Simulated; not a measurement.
# Sr6Ga2Ni6, r2SCAN: a self-consistent calculation at fixed positions

Program: an electronic-structure code (development build), plane waves with its own PAW datasets. The cell is a known structure type with other elements put in, at an estimated volume. It was generated, and needn't be a real material.

## Input

Lengths are in Å, energies in eV and positions fractional. Keys for the starting density, mixing and convergence are left out.

```yaml
crystal:
  lattice:
    - [7.698627, 0.0, 0.0]
    - [-3.849314, 6.66721, 0.0]
    - [0.0, 0.0, 5.491769]
  atoms:
    - { symbol: Sr, position: [0.35678, 0.28378, 0.25] }
    - { symbol: Sr, position: [0.073, 0.35678, 0.75] }
    - { symbol: Sr, position: [0.71622, 0.073, 0.25] }
    - { symbol: Sr, position: [0.64322, 0.71622, 0.75] }
    - { symbol: Sr, position: [0.927, 0.64322, 0.25] }
    - { symbol: Sr, position: [0.28378, 0.927, 0.75] }
    - { symbol: Ga, position: [0.3333, 0.6667, 0.25] }
    - { symbol: Ga, position: [0.6666, 0.3333, 0.75] }
    - { symbol: Ni, position: [0.0922, 0.3988, 0.25] }
    - { symbol: Ni, position: [0.6934, 0.0922, 0.75] }
    - { symbol: Ni, position: [0.6012, 0.6934, 0.25] }
    - { symbol: Ni, position: [0.9078, 0.6012, 0.75] }
    - { symbol: Ni, position: [0.3066, 0.9078, 0.25] }
    - { symbol: Ni, position: [0.3988, 0.3066, 0.75] }
kpoints:
  mp_grid: { grid: [3, 3, 4], shift: [0.0, 0.0, 0.0] }
magnetization:
  spin_polarized: false
scf:
  occupations: { method: cold, width: 0.0651 }
  lower_state_search: "off"
hamiltonian:
  pseudopotentials: { kind: paw }
  xc: r2scan
basis:
  ecutwfc: 500
```

## Result

- Free energy: -63972.4330 eV per cell, -4569.4595 eV per atom (its zero depends on the PAW datasets)
- Energy extrapolated to zero smearing: -63972.4319 eV per cell
- Valence electrons: 194
- k-points at the start of the run: 15
- Spin: not polarised

Electrons near each atom are the smooth valence density's integral over a sphere (radii in Å: Sr 1.40, Ga 1.40, Ni 1.38). The spheres may overlap, only waves up to 11 Å⁻¹ are summed, and the values aren't ionic charges.

| Atom | Electrons |
|---|---|
| Sr 1 | 8.30 |
| Sr 2 | 8.30 |
| Sr 3 | 8.30 |
| Sr 4 | 8.30 |
| Sr 5 | 8.30 |
| Sr 6 | 8.30 |
| Ga 7 | 13.68 |
| Ga 8 | 13.68 |
| Ni 9 | 18.12 |
| Ni 10 | 18.12 |
| Ni 11 | 18.12 |
| Ni 12 | 18.12 |
| Ni 13 | 18.13 |
| Ni 14 | 18.12 |

Long-wave Fourier components of the smooth valence density, as its integral over the cell times exp(-iG·r), in electrons:

| h k l | d, Å | Re | Im |
|---|---|---|---|
| 0 1 0 | 6.667 | -21.6 | 0.00 |
| 1 -1 0 | 6.667 | -21.6 | 0.00 |
| 1 0 0 | 6.667 | -21.6 | 0.00 |
| 0 1 1 | 4.239 | 38.2 | 0.00 |
| 0 1 -1 | 4.239 | -38.2 | 0.00 |
| 1 -1 1 | 4.239 | 38.2 | 0.01 |
| 1 -1 -1 | 4.239 | -38.2 | -0.01 |
| 1 0 1 | 4.239 | -38.2 | -0.01 |
| 1 0 -1 | 4.239 | 38.2 | 0.01 |
| 1 -2 0 | 3.849 | -27.0 | 0.01 |
| 1 1 0 | 3.849 | -27.0 | 0.01 |
| 2 -1 0 | 3.849 | -27.0 | 0.01 |
| 0 2 0 | 3.334 | -16.9 | 0.00 |
| 2 -2 0 | 3.334 | -16.8 | -0.01 |

This state isn't known to be the ground state.
